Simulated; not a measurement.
# Ba2O6Ce2, r2SCAN +U: a self-consistent calculation at fixed positions

Program: an electronic-structure code (development build), plane waves with its own PAW datasets. The cell matches entry 1521063 of the Crystallography Open Database, at 1.032 times its volume per atom.

## Input

Lengths are in Å, energies in eV and positions fractional. Keys for the starting density, mixing and convergence are left out.

```yaml
crystal:
  lattice:
    - [6.316631, 0.0, 0.0]
    - [3.147807, 5.476414, 0.0]
    - [3.147807, 1.82142, 5.164645]
  atoms:
    - { symbol: Ba, position: [0.25, 0.25, 0.25] }
    - { symbol: Ba, position: [0.75, 0.75, 0.75] }
    - { symbol: O, position: [0.79914, 0.70086, 0.25] }
    - { symbol: O, position: [0.25, 0.79914, 0.70086] }
    - { symbol: O, position: [0.70086, 0.25, 0.79914] }
    - { symbol: O, position: [0.20086, 0.29914, 0.75] }
    - { symbol: O, position: [0.75, 0.20086, 0.29914] }
    - { symbol: O, position: [0.29914, 0.75, 0.20086] }
    - { symbol: Ce, position: [0.0, 0.0, 0.0] }
    - { symbol: Ce, position: [0.5, 0.5, 0.5] }
kpoints:
  mp_grid: { grid: [4, 4, 4], shift: [0.5, 0.5, 0.5] }
magnetization:
  spin_polarized: false
scf:
  occupations: { method: fermi_dirac }
hamiltonian:
  pseudopotentials: { kind: paw }
  xc: r2scan
  hubbard:
    projectors: all-electron-ortho-atomic
    sites: [{ species: Ce, l: f, u_eff: 5.61 }]
basis:
  ecutwfc: 500
```

## Result

- Free energy: -28534.1396 eV per cell, -2853.4140 eV per atom (its zero depends on the PAW datasets)
- Energy extrapolated to zero smearing: -28534.1396 eV per cell
- Valence electrons: 80
- k-points at the start of the run: 10
- Spin: not polarised

Electrons near each atom are the smooth valence density's integral over a sphere (radii in Å: Ba 1.40, O 0.95, Ce 1.40). The spheres may overlap, only waves up to 11 Å⁻¹ are summed, and the values aren't ionic charges.

| Atom | Electrons |
|---|---|
| Ba 1 | 7.32 |
| Ba 2 | 7.32 |
| O 3 | 5.69 |
| O 4 | 5.69 |
| O 5 | 5.69 |
| O 6 | 5.69 |
| O 7 | 5.69 |
| O 8 | 5.69 |
| Ce 9 | 9.40 |
| Ce 10 | 9.40 |

Eigenvalues of the Hubbard occupation matrices (for one spin):

- Ce 9 4f: 0.00 0.02 0.02 0.02 0.09 0.09 0.09
- Ce 10 4f: 0.00 0.02 0.02 0.02 0.09 0.09 0.09

Long-wave Fourier components of the smooth valence density, as its integral over the cell times exp(-iG·r), in electrons:

| h k l | d, Å | Re | Im |
|---|---|---|---|
| 0 1 1 | 4.470 | 12.9 | 0.00 |
| 1 0 1 | 4.470 | 12.9 | 0.00 |
| 1 1 0 | 4.470 | 12.9 | 0.00 |
| 1 0 -1 | 3.164 | 6.81 | 0.00 |
| 0 1 -1 | 3.164 | 6.81 | 0.00 |
| 1 -1 0 | 3.164 | 6.81 | 0.00 |
| 1 1 2 | 3.158 | 8.56 | 0.00 |
| 2 1 1 | 3.158 | 8.56 | 0.00 |
| 1 2 1 | 3.158 | 8.56 | 0.00 |
| 0 1 2 | 2.696 | 10.1 | 0.00 |
| 1 0 2 | 2.696 | -10.1 | 0.00 |
| 2 1 0 | 2.696 | -10.1 | 0.00 |
| 1 2 0 | 2.696 | 10.1 | 0.00 |
| 2 0 1 | 2.696 | 10.1 | 0.00 |

This state isn't known to be the ground state.
